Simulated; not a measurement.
# Rb4K2F12V2, PBE: a self-consistent calculation at fixed positions

Program: an electronic-structure code (development build), plane waves with its own PAW datasets. The cell is a slab in vacuum. It was generated, and needn't be a real material.

## Input

Lengths are in Å, energies in eV and positions fractional. Keys for the starting density, mixing and convergence are left out.

```yaml
crystal:
  lattice:
    - [8.869315, 0.0, 0.0]
    - [0.168198, 6.760041, 0.0]
    - [0.0, 0.0, 16.831898]
  atoms:
    - { symbol: Rb, position: [0.646411, 0.130104, 0.152092] }
    - { symbol: Rb, position: [0.16037, 0.625018, 0.324263] }
    - { symbol: Rb, position: [0.122243, 0.105697, 0.148789] }
    - { symbol: Rb, position: [0.65183, 0.632933, 0.327604] }
    - { symbol: K, position: [0.892656, 0.616767, 0.140951] }
    - { symbol: K, position: [0.374219, 0.120091, 0.331827] }
    - { symbol: F, position: [0.876463, 0.307701, 0.048617] }
    - { symbol: F, position: [0.365971, 0.846379, 0.224184] }
    - { symbol: F, position: [0.628158, 0.626277, 0.139985] }
    - { symbol: F, position: [0.101071, 0.125612, 0.338309] }
    - { symbol: F, position: [0.39182, 0.391018, 0.056548] }
    - { symbol: F, position: [0.907603, 0.90378, 0.240204] }
    - { symbol: F, position: [0.165483, 0.601537, 0.130354] }
    - { symbol: F, position: [0.694006, 0.122431, 0.327032] }
    - { symbol: F, position: [0.414122, 0.814721, 0.056081] }
    - { symbol: F, position: [0.894687, 0.335428, 0.242275] }
    - { symbol: F, position: [0.896897, 0.866913, 0.033904] }
    - { symbol: F, position: [0.367271, 0.390423, 0.210144] }
    - { symbol: V, position: [0.380948, 0.620345, 0.147414] }
    - { symbol: V, position: [0.879522, 0.151584, 0.331172] }
kpoints:
  mp_grid: { grid: [2, 3, 1], shift: [0.0, 0.0, 0.0] }
magnetization:
  spin_polarized: false
scf:
  occupations: { method: fermi_dirac }
  lower_state_search: "off"
hamiltonian:
  pseudopotentials: { kind: paw }
  xc: pbe
basis:
  ecutwfc: 420
```

## Result

- Free energy: -31679.8151 eV per cell, -1583.9908 eV per atom (its zero depends on the PAW datasets)
- Energy extrapolated to zero smearing: -31679.3730 eV per cell
- Valence electrons: 164
- k-points at the start of the run: 4
- Spin: not polarised

Electrons near each atom are the smooth valence density's integral over a sphere (radii in Å: Rb 1.40, K 1.40, F 0.96, V 1.40). The spheres may overlap, only waves up to 11 Å⁻¹ are summed, and the values aren't ionic charges.

| Atom | Electrons |
|---|---|
| Rb 1 | 7.43 |
| Rb 2 | 7.43 |
| Rb 3 | 7.44 |
| Rb 4 | 7.43 |
| K 5 | 7.95 |
| K 6 | 7.84 |
| F 7 | 6.55 |
| F 8 | 6.69 |
| F 9 | 6.63 |
| F 10 | 6.70 |
| F 11 | 6.57 |
| F 12 | 6.65 |
| F 13 | 6.66 |
| F 14 | 6.80 |
| F 15 | 6.57 |
| F 16 | 6.68 |
| F 17 | 6.53 |
| F 18 | 6.71 |
| V 19 | 12.33 |
| V 20 | 13.00 |

Long-wave Fourier components of the smooth valence density, as its integral over the cell times exp(-iG·r), in electrons:

| h k l | d, Å | Re | Im |
|---|---|---|---|
| 0 0 1 | 16.832 | 38.2 | -123 |
| 1 0 0 | 8.867 | 4.66 | 0.67 |
| 0 0 2 | 8.416 | -41.6 | -29.1 |
| 1 0 1 | 7.845 | -6.59 | -8.07 |
| 1 0 -1 | 7.845 | -5.65 | -0.94 |
| 0 1 0 | 6.760 | -1.35 | -1.76 |
| 0 1 1 | 6.273 | -19.3 | 15.2 |
| 0 1 -1 | 6.273 | -12.3 | 15.9 |
| 1 0 2 | 6.104 | -13.4 | 12.9 |
| 1 0 -2 | 6.104 | 7.35 | -11.5 |
| 0 0 3 | 5.611 | 10.5 | -12.8 |
| 1 1 0 | 5.441 | 24.0 | -2.63 |
| 1 -1 0 | 5.312 | 1.39 | 23.6 |
| 0 1 2 | 5.270 | 17.8 | 31.5 |

This state isn't known to be the ground state.
